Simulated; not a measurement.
# AlKRb2F6, HSE06: a self-consistent calculation at fixed positions

Program: an electronic-structure code (development build), plane waves with its own PAW datasets. The cell is a known structure type with other elements put in, at an estimated volume. It was generated, and needn't be a real material.

## Input

Lengths are in Å, energies in eV and positions fractional. Keys for the starting density, mixing and convergence are left out.

```yaml
crystal:
  lattice:
    - [0.0, 4.493165, 4.493165]
    - [4.493165, 0.0, 4.493165]
    - [4.493165, 4.493165, 0.0]
  atoms:
    - { symbol: Al, position: [0.0, 0.0, 0.0] }
    - { symbol: K, position: [0.5, 0.5, 0.5] }
    - { symbol: Rb, position: [0.25, 0.25, 0.25] }
    - { symbol: Rb, position: [0.75, 0.75, 0.75] }
    - { symbol: F, position: [0.228, 0.228, 0.772] }
    - { symbol: F, position: [0.772, 0.772, 0.228] }
    - { symbol: F, position: [0.772, 0.228, 0.228] }
    - { symbol: F, position: [0.228, 0.772, 0.772] }
    - { symbol: F, position: [0.228, 0.772, 0.228] }
    - { symbol: F, position: [0.772, 0.228, 0.772] }
kpoints:
  mp_grid: { grid: [2, 2, 2], shift: [0, 0, 0] }
magnetization:
  spin_polarized: false
scf:
  occupations: { method: fermi_dirac }
hamiltonian:
  pseudopotentials: { kind: paw }
  xc: hse06
basis:
  ecutwfc: 420
```

## Result

The hybrid ran on the mesh above. Its free energy and density were then corrected to a 4×4×4 mesh, by adding the change that a PBE run showed between the two meshes.

- Free energy: -13478.4831 eV per cell, -1347.8483 eV per atom (its zero depends on the PAW datasets)
- Valence electrons: 72
- k-points at the start of the run: 3
- Spin: not polarised

Electrons near each atom are the smooth valence density's integral over a sphere (radii in Å: Al 1.40, K 1.40, Rb 1.40, F 0.96). The spheres may overlap, only waves up to 11 Å⁻¹ are summed, and the values aren't ionic charges.

| Atom | Electrons |
|---|---|
| Al 1 | 2.17 |
| K 2 | 7.97 |
| Rb 3 | 7.44 |
| Rb 4 | 7.44 |
| F 5 | 6.72 |
| F 6 | 6.72 |
| F 7 | 6.72 |
| F 8 | 6.72 |
| F 9 | 6.72 |
| F 10 | 6.72 |

Long-wave Fourier components of the smooth valence density, as its integral over the cell times exp(-iG·r), in electrons:

| h k l | d, Å | Re | Im |
|---|---|---|---|
| 0 1 0 | 5.188 | -0.27 | 0.00 |
| 1 0 0 | 5.188 | -0.27 | 0.00 |
| 1 1 1 | 5.188 | -0.27 | 0.00 |
| 0 0 1 | 5.188 | -0.27 | 0.00 |
| 0 1 1 | 4.493 | 8.99 | 0.00 |
| 1 0 1 | 4.493 | 8.99 | 0.00 |
| 1 1 0 | 4.493 | 8.99 | 0.00 |
| 1 -1 0 | 3.177 | 4.11 | 0.00 |
| 1 2 1 | 3.177 | 4.11 | 0.00 |
| 2 1 1 | 3.177 | 4.11 | 0.00 |
| 0 1 -1 | 3.177 | 4.11 | 0.00 |
| 1 0 -1 | 3.177 | 4.11 | 0.00 |
| 1 1 2 | 3.177 | 4.11 | 0.00 |
| 1 -1 1 | 2.709 | -5.80 | 0.00 |

This state isn't known to be the ground state.
